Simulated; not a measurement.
# As4Pa2, PBE with spin-orbit coupling: a self-consistent calculation at fixed positions

Program: an electronic-structure code (development build), plane waves with its own PAW datasets. The cell matches entry 8000223 of the Crystallography Open Database, at 1.010 times its volume per atom.

## Input

Lengths are in Å, energies in eV and positions fractional. Keys for the starting density, mixing and convergence are left out.

```yaml
crystal:
  lattice:
    - [3.981156, 0.0, 0.0]
    - [0.0, 3.981156, 0.0]
    - [0.0, 0.0, 8.153946]
  atoms:
    - { symbol: As, position: [0.0, 0.5, 0.33] }
    - { symbol: As, position: [0.5, 0.0, 0.67] }
    - { symbol: As, position: [0.0, 0.0, 0.0] }
    - { symbol: As, position: [0.5, 0.5, 0.0] }
    - { symbol: Pa, position: [0.0, 0.5, 0.735] }
    - { symbol: Pa, position: [0.5, 0.0, 0.265] }
kpoints:
  mp_grid: { grid: [5, 5, 3], shift: [0.0, 0.0, 0.0] }
magnetization:
  noncollinear: true
  spin_orbit: true
scf:
  occupations: { method: fermi_dirac }
hamiltonian:
  pseudopotentials: { kind: paw_fr }
  xc: pbe
basis:
  ecutwfc: 420
```

## Result

- Free energy: -46883.8212 eV per cell, -7813.9702 eV per atom (its zero depends on the PAW datasets)
- Energy extrapolated to zero smearing: -46883.7498 eV per cell
- Valence electrons: 86
- k-points at the start of the run: 12
- Spin: spinor wavefunctions, with every site's spin moment under 0.01 μB

Electrons near each atom are the smooth valence density's integral over a sphere (radii in Å: As 1.40, Pa 1.40). The spheres may overlap, only waves up to 11 Å⁻¹ are summed, and the values aren't ionic charges.

| Atom | Electrons |
|---|---|
| As 1 | 14.26 |
| As 2 | 14.26 |
| As 3 | 14.19 |
| As 4 | 14.19 |
| Pa 5 | 9.73 |
| Pa 6 | 9.73 |

Long-wave Fourier components of the smooth valence density, as its integral over the cell times exp(-iG·r), in electrons:

| h k l | d, Å | Re | Im |
|---|---|---|---|
| 0 0 1 | 8.154 | 12.5 | 0.00 |
| 0 0 2 | 4.077 | -3.35 | 0.00 |
| 0 1 1 | 3.578 | 0.00 | 7.40 |
| 0 1 -1 | 3.578 | 0.00 | -7.40 |
| 1 0 1 | 3.578 | 0.00 | -7.40 |
| 1 0 -1 | 3.578 | 0.00 | 7.40 |
| 0 1 2 | 2.848 | 0.00 | -15.0 |
| 0 1 -2 | 2.848 | 0.00 | 15.0 |
| 1 0 2 | 2.848 | 0.00 | 15.0 |
| 1 0 -2 | 2.848 | 0.00 | -15.0 |
| 1 1 0 | 2.815 | -8.18 | 0.00 |
| 1 -1 0 | 2.815 | -8.18 | 0.00 |
| 0 0 3 | 2.718 | 39.5 | 0.00 |
| 1 1 1 | 2.661 | 28.0 | 0.00 |

This state isn't known to be the ground state.
